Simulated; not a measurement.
# Co4Fe4Sb4, BLYP: a self-consistent calculation at fixed positions

Program: an electronic-structure code (development build), plane waves with its own PAW datasets. The cell is a known structure type with other elements put in, at an estimated volume. It was generated, and needn't be a real material.

## Input

Lengths are in Å, energies in eV and positions fractional. Keys for the starting density, mixing and convergence are left out.

```yaml
crystal:
  lattice:
    - [6.406167, 0.0, 0.0]
    - [0.0, 3.774543, 0.0]
    - [0.0, 0.0, 7.245313]
  atoms:
    - { symbol: Co, position: [0.14249, 0.25, 0.43558] }
    - { symbol: Co, position: [0.35751, 0.75, 0.93558] }
    - { symbol: Co, position: [0.64249, 0.25, 0.06442] }
    - { symbol: Co, position: [0.85751, 0.75, 0.56442] }
    - { symbol: Fe, position: [0.02777, 0.25, 0.83118] }
    - { symbol: Fe, position: [0.47223, 0.75, 0.33118] }
    - { symbol: Fe, position: [0.52777, 0.25, 0.66882] }
    - { symbol: Fe, position: [0.97223, 0.75, 0.16882] }
    - { symbol: Sb, position: [0.76751, 0.25, 0.37393] }
    - { symbol: Sb, position: [0.73249, 0.75, 0.87393] }
    - { symbol: Sb, position: [0.26751, 0.25, 0.12607] }
    - { symbol: Sb, position: [0.23249, 0.75, 0.62607] }
kpoints:
  mp_grid: { grid: [3, 5, 3], shift: [0.0, 0.0, 0.0] }
magnetization:
  spin_polarized: false
scf:
  occupations: { method: gaussian, width: 0.0921 }
  lower_state_search: "off"
hamiltonian:
  pseudopotentials: { kind: paw }
  xc: blyp
basis:
  ecutwfc: 420
```

## Result

- Free energy: -64488.1903 eV per cell, -5374.0159 eV per atom (its zero depends on the PAW datasets)
- Energy extrapolated to zero smearing: -64488.1142 eV per cell
- Valence electrons: 192
- k-points at the start of the run: 12
- Spin: not polarised

Electrons near each atom are the smooth valence density's integral over a sphere (radii in Å: Co 1.39, Fe 1.40, Sb 1.40). The spheres may overlap, only waves up to 11 Å⁻¹ are summed, and the values aren't ionic charges.

| Atom | Electrons |
|---|---|
| Co 1 | 17.13 |
| Co 2 | 17.13 |
| Co 3 | 17.13 |
| Co 4 | 17.13 |
| Fe 5 | 15.57 |
| Fe 6 | 15.57 |
| Fe 7 | 15.57 |
| Fe 8 | 15.57 |
| Sb 9 | 13.59 |
| Sb 10 | 13.59 |
| Sb 11 | 13.59 |
| Sb 12 | 13.59 |

Long-wave Fourier components of the smooth valence density, as its integral over the cell times exp(-iG·r), in electrons:

| h k l | d, Å | Re | Im |
|---|---|---|---|
| 1 0 1 | 4.799 | -11.4 | 0.00 |
| 1 0 -1 | 4.799 | -11.4 | 0.00 |
| 0 0 2 | 3.623 | 11.2 | 0.00 |
| 0 1 1 | 3.348 | -6.14 | 0.00 |
| 0 1 -1 | 3.348 | 6.14 | 0.00 |
| 2 0 0 | 3.203 | -3.19 | 0.00 |
| 1 0 2 | 3.153 | -0.34 | 0.00 |
| 1 0 -2 | 3.153 | 0.34 | 0.00 |
| 1 1 1 | 2.967 | 7.68 | 0.00 |
| 1 1 -1 | 2.967 | 7.68 | 0.00 |
| 1 -1 1 | 2.967 | -7.68 | 0.00 |
| 1 -1 -1 | 2.967 | -7.68 | 0.00 |
| 2 0 1 | 2.930 | -0.32 | 0.00 |
| 2 0 -1 | 2.930 | 0.32 | 0.00 |

This state isn't known to be the ground state.
